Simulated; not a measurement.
# Ba3P3Na3, r2SCAN: a self-consistent calculation at fixed positions

Program: an electronic-structure code (development build), plane waves with its own PAW datasets. The cell is strained, with displaced atoms. It was generated, and needn't be a real material.

## Input

Lengths are in Å, energies in eV and positions fractional. Keys for the starting density, mixing and convergence are left out.

```yaml
crystal:
  lattice:
    - [3.817877, 6.817618, -0.068564]
    - [-3.896835, 6.863204, 0.158684]
    - [-0.13383, 0.030642, 4.734862]
  atoms:
    - { symbol: Ba, position: [0.584971, 0.408526, 0.484471] }
    - { symbol: Ba, position: [0.442888, 0.961385, 0.488791] }
    - { symbol: Ba, position: [0.021764, 0.566207, 0.520702] }
    - { symbol: P, position: [0.32897, 0.342459, 0.022491] }
    - { symbol: P, position: [0.685876, 0.664818, 0.955185] }
    - { symbol: Na, position: [0.230771, 0.749346, 0.991479] }
    - { symbol: Na, position: [0.7462, 0.98678, 0.983932] }
    - { symbol: Na, position: [0.014151, 0.233004, 0.991579] }
    - { symbol: P, position: [0.998615, 0.984663, 0.529786] }
kpoints:
  mp_grid: { grid: [3, 3, 4], shift: [0.5, 0.0, 0.5] }
magnetization:
  spin_polarized: false
scf:
  occupations: { method: gaussian, width: 0.0723 }
  lower_state_search: "off"
hamiltonian:
  pseudopotentials: { kind: paw }
  xc: r2scan
basis:
  ecutwfc: 500
```

## Result

- Free energy: -24644.9826 eV per cell, -2738.3314 eV per atom (its zero depends on the PAW datasets)
- Energy extrapolated to zero smearing: -24644.9826 eV per cell
- Valence electrons: 72
- k-points at the start of the run: 18
- Spin: not polarised

Electrons near each atom are the smooth valence density's integral over a sphere (radii in Å: Ba 1.40, P 1.39, Na 1.40). The spheres may overlap, only waves up to 11 Å⁻¹ are summed, and the values aren't ionic charges.

| Atom | Electrons |
|---|---|
| Ba 1 | 7.37 |
| Ba 2 | 7.39 |
| Ba 3 | 7.41 |
| P 4 | 4.44 |
| P 5 | 4.46 |
| Na 6 | 8.35 |
| Na 7 | 8.34 |
| Na 8 | 8.30 |
| P 9 | 4.36 |

Long-wave Fourier components of the smooth valence density, as the integral over the cell of the density times exp(-iG·r), in electrons:

| h k l | d, Å | Re | Im |
|---|---|---|---|
| 1 1 0 | 6.840 | 1.84 | 1.80 |
| 0 1 0 | 6.745 | 2.68 | 2.05 |
| 1 0 0 | 6.681 | 3.36 | -0.29 |
| 0 0 1 | 4.729 | 8.36 | 2.56 |
| 0 1 1 | 3.979 | 4.15 | 0.44 |
| 1 2 0 | 3.943 | -5.18 | 2.59 |
| 1 0 -1 | 3.942 | 7.80 | -2.98 |
| 1 1 1 | 3.913 | 4.07 | 0.68 |
| 2 1 0 | 3.905 | -2.50 | -5.91 |
| 1 1 -1 | 3.867 | 3.93 | 1.00 |
| 1 -1 0 | 3.852 | -4.09 | 6.74 |
| 1 0 1 | 3.783 | 5.37 | 1.46 |
| 0 1 -1 | 3.773 | 7.58 | -0.70 |
| 2 2 0 | 3.420 | 0.93 | 1.30 |

This state isn't known to be the ground state.
